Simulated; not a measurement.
# Si4Ti2, PBE: a self-consistent calculation at fixed positions

Program: an electronic-structure code (development build), plane waves with its own PAW datasets. The cell is a crystal's, with a point defect. It was generated, and needn't be a real material.

## Input

Lengths are in Å, energies in eV and positions fractional. Keys for the starting density, mixing and convergence are left out.

```yaml
crystal:
  lattice:
    - [-4.157569, 2.434845, 0.094865]
    - [-0.072075, 2.479715, 4.116284]
    - [4.161312, 2.441291, -0.048113]
  atoms:
    - { symbol: Si, position: [0.016116, 0.989469, 0.023757] }
    - { symbol: Ti, position: [0.743144, 0.509026, 0.243684] }
    - { symbol: Si, position: [0.652711, 0.989974, 0.3289] }
    - { symbol: Si, position: [0.329683, 0.993969, 0.651875] }
    - { symbol: Si, position: [0.076889, 0.511571, 0.907203] }
    - { symbol: Ti, position: [0.413981, 0.504026, 0.587576] }
kpoints:
  mp_grid: { grid: [5, 5, 5], shift: [0.5, 0.0, 0.0] }
magnetization:
  spin_polarized: false
scf:
  occupations: { method: fermi_dirac }
  lower_state_search: "off"
hamiltonian:
  pseudopotentials: { kind: paw }
  xc: pbe
basis:
  ecutwfc: 420
```

## Result

- Free energy: -7542.5475 eV per cell, -1257.0913 eV per atom (its zero depends on the PAW datasets)
- Energy extrapolated to zero smearing: -7542.4756 eV per cell
- Valence electrons: 40
- k-points at the start of the run: 63
- Spin: not polarised

Electrons near each atom are the smooth valence density's integral over a sphere (radii in Å: Si 1.40, Ti 1.40). The spheres may overlap, only waves up to 11 Å⁻¹ are summed, and the values aren't ionic charges.

| Atom | Electrons |
|---|---|
| Si 1 | 3.62 |
| Ti 2 | 11.35 |
| Si 3 | 3.64 |
| Si 4 | 3.72 |
| Si 5 | 3.65 |
| Ti 6 | 11.39 |

Long-wave Fourier components of the smooth valence density, as its integral over the cell times exp(-iG·r), in electrons:

| h k l | d, Å | Re | Im |
|---|---|---|---|
| 1 0 -1 | 4.157 | -3.73 | 6.45 |
| 0 1 0 | 4.090 | -14.0 | 1.26 |
| 1 1 0 | 3.792 | 5.74 | -3.74 |
| 0 0 1 | 3.744 | -5.63 | -3.47 |
| 0 1 1 | 3.742 | 5.75 | 2.70 |
| 1 0 0 | 3.686 | -6.26 | 3.02 |
| 1 1 -1 | 2.969 | 3.44 | -5.72 |
| 1 -1 -1 | 2.866 | 3.52 | -5.08 |
| 1 1 1 | 2.438 | -11.2 | 0.15 |
| 2 1 -1 | 2.335 | 1.08 | 12.1 |
| 1 0 -2 | 2.326 | 1.26 | -11.9 |
| 1 2 0 | 2.325 | -4.34 | 2.79 |
| 1 -1 -2 | 2.300 | 0.35 | 11.7 |
| 0 1 -1 | 2.289 | 3.99 | -2.47 |

This state isn't known to be the ground state.
